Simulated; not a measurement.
# MgBr2, PBE: a self-consistent calculation at fixed positions

Program: an electronic-structure code (development build), plane waves with its own PAW datasets. The cell matches entry 9009107 of the Crystallography Open Database, at 1.030 times its volume per atom.

## Input

Lengths are in Å, energies in eV and positions fractional. Keys for the starting density, mixing and convergence are left out.

```yaml
crystal:
  lattice:
    - [3.847399, 0.0, 0.0]
    - [-1.923699, 3.331948, 0.0]
    - [0.0, 0.0, 6.321448]
  atoms:
    - { symbol: Mg, position: [0.0, 0.0, 0.0] }
    - { symbol: Br, position: [0.33333, 0.66667, 0.25] }
    - { symbol: Br, position: [0.66667, 0.33333, 0.75] }
kpoints:
  mp_grid: { grid: [5, 5, 3], shift: [0.0, 0.0, 0.0] }
magnetization:
  spin_polarized: false
scf:
  occupations: { method: fermi_dirac }
  lower_state_search: "off"
hamiltonian:
  pseudopotentials: { kind: paw }
  xc: pbe
basis:
  ecutwfc: 420
```

## Result

- Free energy: -7494.6190 eV per cell, -2498.2063 eV per atom (its zero depends on the PAW datasets)
- Energy extrapolated to zero smearing: -7494.6190 eV per cell
- Valence electrons: 24
- k-points at the start of the run: 12
- Spin: not polarised

Electrons near each atom are the smooth valence density's integral over a sphere (radii in Å: Mg 1.40, Br 1.40). The spheres may overlap, only waves up to 11 Å⁻¹ are summed, and the values aren't ionic charges.

| Atom | Electrons |
|---|---|
| Mg 1 | 8.82 |
| Br 2 | 6.11 |
| Br 3 | 6.11 |

Long-wave Fourier components of the smooth valence density, as its integral over the cell times exp(-iG·r), in electrons:

| h k l | d, Å | Re | Im |
|---|---|---|---|
| 0 0 1 | 6.321 | 8.86 | 0.00 |
| 1 0 0 | 3.332 | 3.90 | 0.00 |
| 1 -1 0 | 3.332 | 3.90 | 0.00 |
| 0 1 0 | 3.332 | 3.90 | 0.00 |
| 0 0 2 | 3.161 | 0.91 | 0.00 |
| 0 1 1 | 2.948 | 11.8 | 0.00 |
| 0 1 -1 | 2.948 | 2.12 | 0.00 |
| 1 0 1 | 2.948 | 2.12 | 0.00 |
| 1 0 -1 | 2.948 | 11.8 | 0.00 |
| 1 -1 1 | 2.948 | 11.8 | 0.00 |
| 1 -1 -1 | 2.948 | 2.12 | 0.00 |
| 1 0 2 | 2.293 | 7.53 | 0.00 |
| 1 0 -2 | 2.293 | 7.72 | 0.00 |
| 0 1 2 | 2.293 | 7.72 | 0.00 |

This state isn't known to be the ground state.
